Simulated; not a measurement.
# Pt2Si2Nd, a composed functional: a self-consistent calculation at fixed positions

Program: an electronic-structure code (development build), plane waves with its own PAW datasets. The cell is strained, with displaced atoms. It was generated, and needn't be a real material.

## Input

Lengths are in Å, energies in eV and positions fractional. Keys for the starting density, mixing and convergence are left out.

```yaml
crystal:
  lattice:
    - [-0.0518, 4.241058, -0.00097]
    - [4.188625, -0.0518, 0.029121]
    - [2.034769, 2.095749, -4.903838]
  atoms:
    - { symbol: Pt, position: [0.691309, 0.283687, 0.526883] }
    - { symbol: Pt, position: [0.259993, 0.745889, 0.4694] }
    - { symbol: Si, position: [0.377589, 0.441841, 0.21888] }
    - { symbol: Si, position: [0.570882, 0.603095, 0.779575] }
    - { symbol: Nd, position: [0.989555, 0.008767, 0.007141] }
kpoints:
  mp_grid: { grid: [5, 5, 4], shift: [0.5, 0.5, 0.5] }
magnetization:
  spin_polarized: false
scf:
  occupations: { method: methfessel_paxton, width: 0.1693 }
  lower_state_search: "off"
hamiltonian:
  pseudopotentials: { kind: paw }
  xc: { exchange: slater, correlation: none }
basis:
  ecutwfc: 420
```

## Result

- Free energy: -32190.8295 eV per cell, -6438.1659 eV per atom (its zero depends on the PAW datasets)
- Energy extrapolated to zero smearing: -32190.8159 eV per cell
- Valence electrons: 58
- k-points at the start of the run: 50
- Spin: not polarised

Electrons near each atom are the smooth valence density's integral over a sphere (radii in Å: Pt 1.40, Si 1.40, Nd 1.40). The spheres may overlap, only waves up to 11 Å⁻¹ are summed, and the values aren't ionic charges.

| Atom | Electrons |
|---|---|
| Pt 1 | 17.20 |
| Pt 2 | 17.24 |
| Si 3 | 4.08 |
| Si 4 | 3.97 |
| Nd 5 | 11.53 |

Long-wave Fourier components of the smooth valence density, as its integral over the cell times exp(-iG·r), in electrons:

| h k l | d, Å | Re | Im |
|---|---|---|---|
| 0 0 1 | 4.918 | -17.8 | -0.80 |
| 1 0 1 | 3.894 | 6.80 | -0.14 |
| 1 0 0 | 3.893 | -0.11 | -0.82 |
| 0 1 0 | 3.872 | 2.17 | 0.28 |
| 0 1 1 | 3.834 | 13.8 | -1.15 |
| 1 -1 0 | 3.017 | -11.4 | -3.56 |
| 1 1 1 | 2.943 | -12.9 | -1.70 |
| 0 1 -1 | 2.599 | 4.36 | 0.03 |
| 1 0 2 | 2.594 | 8.56 | 0.46 |
| 1 0 -1 | 2.593 | 12.8 | 1.66 |
| 1 -1 1 | 2.583 | 23.1 | 5.15 |
| 0 1 2 | 2.564 | -2.74 | -0.25 |
| 1 -1 -1 | 2.560 | 20.5 | 4.54 |
| 1 1 0 | 2.536 | 23.4 | 1.15 |

This state isn't known to be the ground state.
